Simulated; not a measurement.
# MoCs2Br6, r2SCAN +U with spin-orbit coupling: a self-consistent calculation at fixed positions

Program: an electronic-structure code (development build), plane waves with its own PAW datasets. The cell is a known structure type with other elements put in, at an estimated volume. It was generated, and needn't be a real material.

## Input

Lengths are in Å, energies in eV and positions fractional. Keys for the starting density, mixing and convergence are left out.

```yaml
crystal:
  lattice:
    - [0.0, 5.61156663, 5.61156663]
    - [5.61156663, 0.0, 5.61156663]
    - [5.61156663, 5.61156663, 0.0]
  atoms:
    - { symbol: Mo, position: [0.0, 0.0, 0.0] }
    - { symbol: Cs, position: [0.25, 0.25, 0.25] }
    - { symbol: Cs, position: [0.75, 0.75, 0.75] }
    - { symbol: Br, position: [0.780530695, 0.219469305, 0.219469305] }
    - { symbol: Br, position: [0.219469305, 0.780530695, 0.780530695] }
    - { symbol: Br, position: [0.219469305, 0.780530695, 0.219469305] }
    - { symbol: Br, position: [0.780530695, 0.219469305, 0.780530695] }
    - { symbol: Br, position: [0.219469305, 0.219469305, 0.780530695] }
    - { symbol: Br, position: [0.780530695, 0.780530695, 0.219469305] }
kpoints:
  mp_grid: { grid: [3, 3, 3], shift: [0.0, 0.0, 0.0] }
magnetization:
  noncollinear: true
  spin_orbit: true
scf:
  occupations: { method: fermi_dirac }
hamiltonian:
  pseudopotentials: { kind: paw_fr }
  xc: r2scan
  hubbard:
    projectors: all-electron-ortho-atomic
    sites: [{ species: Mo, l: d, u: 4.07, j: 0.5 }]
basis:
  ecutwfc: 500
```

## Result

- Free energy: -33052.4612 eV per cell, -3672.4957 eV per atom (its zero depends on the PAW datasets)
- Energy extrapolated to zero smearing: -33052.4605 eV per cell
- Valence electrons: 74
- k-points at the start of the run: 14 (the crystal's symmetry wasn't imposed)
- Spin: spinor wavefunctions, with every site's spin moment under 0.01 μB

Electrons near each atom are the smooth valence density's integral over a sphere (radii in Å: Mo 1.40, Cs 1.40, Br 1.40). The spheres may overlap, only waves up to 11 Å⁻¹ are summed, and the values aren't ionic charges.

| Atom | Electrons |
|---|---|
| Mo 1 | 12.62 |
| Cs 2 | 6.66 |
| Cs 3 | 6.66 |
| Br 4 | 6.18 |
| Br 5 | 6.18 |
| Br 6 | 6.18 |
| Br 7 | 6.18 |
| Br 8 | 6.18 |
| Br 9 | 6.18 |

Eigenvalues of the Hubbard occupation matrices (spin and orbital together):

- Mo 1 4d: 0.23 0.23 0.23 0.23 0.45 0.45 0.45 0.45 0.98 0.98

Long-wave Fourier components of the smooth valence density, as its integral over the cell times exp(-iG·r), in electrons:

| h k l | d, Å | Re | Im |
|---|---|---|---|
| 0 0 1 | 6.480 | 18.6 | 0.00 |
| 0 1 0 | 6.480 | 18.6 | 0.00 |
| 1 0 0 | 6.480 | 18.6 | 0.00 |
| 1 1 1 | 6.480 | 18.6 | 0.00 |
| 0 1 1 | 5.612 | 10.7 | 0.00 |
| 1 0 1 | 5.612 | 10.7 | 0.00 |
| 1 1 0 | 5.612 | 10.7 | 0.00 |
| 0 1 -1 | 3.968 | 11.4 | 0.00 |
| 1 0 -1 | 3.968 | 11.4 | 0.00 |
| 1 1 2 | 3.968 | 11.3 | 0.00 |
| 1 -1 0 | 3.968 | 11.4 | 0.00 |
| 1 2 1 | 3.968 | 11.3 | 0.00 |
| 2 1 1 | 3.968 | 11.3 | 0.00 |
| 0 1 2 | 3.384 | 7.26 | 0.00 |

A later search on this cell and these settings reached a state 141 meV per atom lower, so the state above isn't the ground state.
